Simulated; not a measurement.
# Mg2Sn2Ni4, PBE: a self-consistent calculation at fixed positions

Program: an electronic-structure code (development build), plane waves with its own PAW datasets. The cell is strained, with displaced atoms. It was generated, and needn't be a real material.

## Input

Lengths are in Å, energies in eV and positions fractional. Keys for the starting density, mixing and convergence are left out.

```yaml
crystal:
  lattice:
    - [-3.056023, 6.138676, 3.050865]
    - [3.076905, 0.013478, 3.044791]
    - [3.096727, 3.092862, -0.006344]
  atoms:
    - { symbol: Mg, position: [0.278985, 0.766714, 0.537961] }
    - { symbol: Mg, position: [0.764185, 0.261759, 0.517267] }
    - { symbol: Sn, position: [0.945834, 0.970694, 0.076797] }
    - { symbol: Sn, position: [0.519794, 0.525453, 0.940245] }
    - { symbol: Ni, position: [0.143897, 0.429576, 0.246865] }
    - { symbol: Ni, position: [0.613603, 0.876286, 0.278228] }
    - { symbol: Ni, position: [0.348877, 0.121341, 0.790495] }
    - { symbol: Ni, position: [0.869764, 0.623547, 0.748561] }
kpoints:
  mp_grid: { grid: [3, 5, 5], shift: [0.5, 0.5, 0.0] }
magnetization:
  spin_polarized: false
scf:
  occupations: { method: fermi_dirac }
  lower_state_search: "off"
hamiltonian:
  pseudopotentials: { kind: paw }
  xc: pbe
basis:
  ecutwfc: 420
```

## Result

- Free energy: -39255.3330 eV per cell, -4906.9166 eV per atom (its zero depends on the PAW datasets)
- Energy extrapolated to zero smearing: -39255.2717 eV per cell
- Valence electrons: 120
- k-points at the start of the run: 38
- Spin: not polarised

Electrons near each atom are the smooth valence density's integral over a sphere (radii in Å: Mg 1.40, Sn 1.40, Ni 1.38). The spheres may overlap, only waves up to 11 Å⁻¹ are summed, and the values aren't ionic charges.

| Atom | Electrons |
|---|---|
| Mg 1 | 9.38 |
| Mg 2 | 9.36 |
| Sn 3 | 12.58 |
| Sn 4 | 12.63 |
| Ni 5 | 17.54 |
| Ni 6 | 17.99 |
| Ni 7 | 17.60 |
| Ni 8 | 17.87 |

Long-wave Fourier components of the smooth valence density, as its integral over the cell times exp(-iG·r), in electrons:

| h k l | d, Å | Re | Im |
|---|---|---|---|
| 1 0 0 | 7.070 | -2.08 | 2.15 |
| 1 0 1 | 3.721 | 0.52 | -5.72 |
| 0 1 1 | 3.719 | 2.70 | -6.44 |
| 0 1 0 | 3.679 | -2.50 | 7.50 |
| 0 0 1 | 3.561 | 3.11 | 1.50 |
| 1 1 1 | 3.551 | 12.3 | 5.70 |
| 2 0 0 | 3.535 | -5.54 | 7.41 |
| 1 -1 0 | 3.530 | 1.14 | 2.22 |
| 1 -1 -1 | 3.082 | -24.7 | -7.85 |
| 2 0 1 | 3.078 | -25.6 | -2.06 |
| 1 1 0 | 3.050 | -24.3 | 0.73 |
| 1 0 -1 | 2.822 | -0.74 | 1.53 |
| 2 1 1 | 2.814 | 4.54 | -4.21 |
| 2 -1 0 | 2.811 | -1.22 | 1.11 |

This state isn't known to be the ground state.
